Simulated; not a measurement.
# Sb3CuHf2, PBE: a self-consistent calculation at fixed positions

Program: an electronic-structure code (development build), plane waves with its own PAW datasets. The cell is disordered. It was generated, and needn't be a real material.

## Input

Lengths are in Å, energies in eV and positions fractional. Keys for the starting density, mixing and convergence are left out.

```yaml
crystal:
  lattice:
    - [4.513206, -0.294009, 1.201889]
    - [0.051067, 5.558614, -0.569931]
    - [0.213884, -0.550695, 5.878658]
  atoms:
    - { symbol: Sb, position: [0.105103, 0.467793, 0.785219] }
    - { symbol: Cu, position: [0.577011, 0.69379, 0.917895] }
    - { symbol: Hf, position: [0.51941, 0.160323, 0.35946] }
    - { symbol: Hf, position: [0.076665, 0.544926, 0.305919] }
    - { symbol: Sb, position: [0.892073, 0.012111, 0.637607] }
    - { symbol: Sb, position: [0.206177, 0.065193, 0.974487] }
kpoints:
  mp_grid: { grid: [4, 4, 3], shift: [0.5, 0.0, 0.5] }
magnetization:
  spin_polarized: false
scf:
  occupations: { method: fermi_dirac }
  lower_state_search: "off"
hamiltonian:
  pseudopotentials: { kind: paw }
  xc: pbe
basis:
  ecutwfc: 420
```

## Result

- Free energy: -57518.9036 eV per cell, -9586.4839 eV per atom (its zero depends on the PAW datasets)
- Energy extrapolated to zero smearing: -57518.8251 eV per cell
- Valence electrons: 116
- k-points at the start of the run: 24
- Spin: not polarised

Electrons near each atom are the smooth valence density's integral over a sphere (radii in Å: Sb 1.40, Cu 1.40, Hf 1.40). The spheres may overlap, only waves up to 11 Å⁻¹ are summed, and the values aren't ionic charges.

| Atom | Electrons |
|---|---|
| Sb 1 | 13.31 |
| Cu 2 | 18.45 |
| Hf 3 | 23.80 |
| Hf 4 | 23.82 |
| Sb 5 | 13.30 |
| Sb 6 | 13.22 |

Long-wave Fourier components of the smooth valence density, as its integral over the cell times exp(-iG·r), in electrons:

| h k l | d, Å | Re | Im |
|---|---|---|---|
| 0 0 1 | 5.552 | -0.07 | -6.47 |
| 0 1 0 | 5.480 | -4.05 | -4.91 |
| 1 0 0 | 4.468 | 4.07 | -10.3 |
| 0 1 -1 | 4.304 | 7.60 | 11.4 |
| 1 0 1 | 4.104 | -14.4 | -1.10 |
| 0 1 1 | 3.592 | -16.1 | 23.6 |
| 1 -1 1 | 3.559 | -0.19 | 39.5 |
| 1 -1 0 | 3.505 | -11.9 | 6.18 |
| 1 1 0 | 3.423 | -25.5 | 14.8 |
| 1 0 -1 | 3.076 | 0.73 | -11.2 |
| 1 1 1 | 3.066 | 24.0 | -23.9 |
| 1 1 -1 | 2.782 | -23.3 | -49.3 |
| 0 0 2 | 2.776 | -9.40 | 36.7 |
| 0 2 0 | 2.740 | 17.3 | -36.3 |

This state isn't known to be the ground state.
